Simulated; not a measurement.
# Al6Ni4La2, r2SCAN: a self-consistent calculation at fixed positions

Program: an electronic-structure code (development build), plane waves with its own PAW datasets. The cell matches entry 2100793 of the Crystallography Open Database, at 1.002 times its volume per atom.

## Input

Lengths are in Å, energies in eV and positions fractional. Keys for the starting density, mixing and convergence are left out.

```yaml
crystal:
  lattice:
    - [5.08924119, 3.91911093, 0.0]
    - [5.08924119, -3.91911093, 0.0]
    - [0.0, 0.0, -5.14016862]
  atoms:
    - { symbol: Al, position: [0.4758, 0.9178, 0.75] }
    - { symbol: Al, position: [0.5242, 0.0822, 0.25] }
    - { symbol: Al, position: [0.9178, 0.4758, 0.25] }
    - { symbol: Al, position: [0.0822, 0.5242, 0.75] }
    - { symbol: Ni, position: [0.2003, 0.2003, 0.0] }
    - { symbol: Ni, position: [0.7997, 0.7997, 0.5] }
    - { symbol: Ni, position: [0.7997, 0.7997, 0.0] }
    - { symbol: Ni, position: [0.2003, 0.2003, 0.5] }
    - { symbol: Al, position: [0.0601, 0.9399, 0.75] }
    - { symbol: Al, position: [0.9399, 0.0601, 0.25] }
    - { symbol: La, position: [0.6538, 0.3462, 0.75] }
    - { symbol: La, position: [0.3462, 0.6538, 0.25] }
kpoints:
  mp_grid: { grid: [3, 3, 4], shift: [0.0, 0.0, 0.5] }
magnetization:
  spin_polarized: false
scf:
  occupations: { method: gaussian, width: 0.2074 }
  lower_state_search: "off"
hamiltonian:
  pseudopotentials: { kind: paw }
  xc: r2scan
basis:
  ecutwfc: 500
```

## Result

- Free energy: -39160.8163 eV per cell, -3263.4014 eV per atom (its zero depends on the PAW datasets)
- Energy extrapolated to zero smearing: -39160.7494 eV per cell
- Valence electrons: 112
- k-points at the start of the run: 8
- Spin: not polarised

Electrons near each atom are the smooth valence density's integral over a sphere (radii in Å: Al 1.40, Ni 1.38, La 1.40). The spheres may overlap, only waves up to 11 Å⁻¹ are summed, and the values aren't ionic charges.

| Atom | Electrons |
|---|---|
| Al 1 | 2.35 |
| Al 2 | 2.35 |
| Al 3 | 2.35 |
| Al 4 | 2.35 |
| Ni 5 | 17.96 |
| Ni 6 | 17.96 |
| Ni 7 | 17.96 |
| Ni 8 | 17.96 |
| Al 9 | 2.45 |
| Al 10 | 2.45 |
| La 11 | 8.18 |
| La 12 | 8.18 |

Long-wave Fourier components of the smooth valence density, as the integral over the cell of the density times exp(-iG·r), in electrons:

| h k l | d, Å | Re | Im |
|---|---|---|---|
| 0 1 0 | 6.210 | 14.5 | 0.00 |
| 1 0 0 | 6.210 | 14.5 | 0.00 |
| 1 1 0 | 5.089 | -40.0 | 0.00 |
| 0 1 1 | 3.960 | 7.21 | 0.00 |
| 0 1 -1 | 3.960 | -7.21 | 0.00 |
| 1 0 1 | 3.960 | -7.21 | 0.00 |
| 1 0 -1 | 3.960 | 7.21 | 0.00 |
| 1 -1 0 | 3.919 | 54.0 | 0.00 |
| 1 -1 1 | 3.117 | 7.78 | 0.00 |
| 1 -1 -1 | 3.117 | -7.78 | 0.00 |
| 1 2 0 | 3.114 | -47.9 | 0.00 |
| 2 1 0 | 3.114 | -47.9 | 0.00 |
| 0 2 0 | 3.105 | -45.5 | 0.00 |
| 2 0 0 | 3.105 | -45.5 | 0.00 |

This state isn't known to be the ground state. Spin polarisation was switched off, and a magnetic state may lie much lower.
